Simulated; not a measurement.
# NiSbMn, PBE: a self-consistent calculation at fixed positions

Program: an electronic-structure code (development build), plane waves with its own PAW datasets. The cell is a known structure type with other elements put in, then strained and with its atoms displaced. It was generated, and needn't be a real material.

## Input

Lengths are in Å, energies in eV and positions fractional. Keys for the starting density, mixing and convergence are left out.

```yaml
crystal:
  lattice:
    - [-0.06583, 3.10994, 3.058849]
    - [2.981383, -0.010473, 3.003491]
    - [3.017701, 3.0909, -0.04679]
  atoms:
    - { symbol: Ni, position: [0.233183, 0.254254, 0.261717] }
    - { symbol: Sb, position: [0.999264, 0.998441, 0.003542] }
    - { symbol: Mn, position: [0.491524, 0.488579, 0.512628] }
kpoints:
  mp_grid: { grid: [5, 5, 5], shift: [0.5, 0.0, 0.0] }
magnetization:
  spin_polarized: false
scf:
  occupations: { method: fermi_dirac }
  lower_state_search: "off"
hamiltonian:
  pseudopotentials: { kind: paw }
  xc: pbe
basis:
  ecutwfc: 420
```

## Result

- Free energy: -16221.5384 eV per cell, -5407.1795 eV per atom (its zero depends on the PAW datasets)
- Energy extrapolated to zero smearing: -16221.3836 eV per cell
- Valence electrons: 48
- k-points at the start of the run: 63
- Spin: not polarised

Electrons near each atom are the smooth valence density's integral over a sphere (radii in Å: Ni 1.38, Sb 1.40, Mn 1.40). The spheres may overlap, only waves up to 11 Å⁻¹ are summed, and the values aren't ionic charges.

| Atom | Electrons |
|---|---|
| Ni 1 | 17.70 |
| Sb 2 | 13.09 |
| Mn 3 | 14.13 |

Long-wave Fourier components of the smooth valence density, as its integral over the cell times exp(-iG·r), in electrons:

| h k l | d, Å | Re | Im |
|---|---|---|---|
| 1 0 0 | 3.592 | 0.24 | -15.2 |
| 0 0 1 | 3.563 | -2.39 | -13.9 |
| 0 1 0 | 3.505 | -1.73 | -15.3 |
| 1 1 1 | 3.489 | -1.44 | 13.9 |
| 1 0 1 | 3.106 | 5.83 | -0.89 |
| 1 1 0 | 3.053 | 5.67 | 0.36 |
| 0 1 1 | 3.031 | 5.72 | 1.19 |
| 1 0 -1 | 2.188 | 25.6 | 3.26 |
| 2 1 1 | 2.180 | 25.7 | 2.03 |
| 1 -1 0 | 2.180 | 25.7 | 1.30 |
| 0 1 -1 | 2.175 | 25.6 | 1.95 |
| 1 1 2 | 2.159 | 25.5 | -1.22 |
| 1 2 1 | 2.116 | 25.0 | 0.71 |
| 2 0 1 | 1.878 | -2.99 | 9.46 |

This state isn't known to be the ground state.
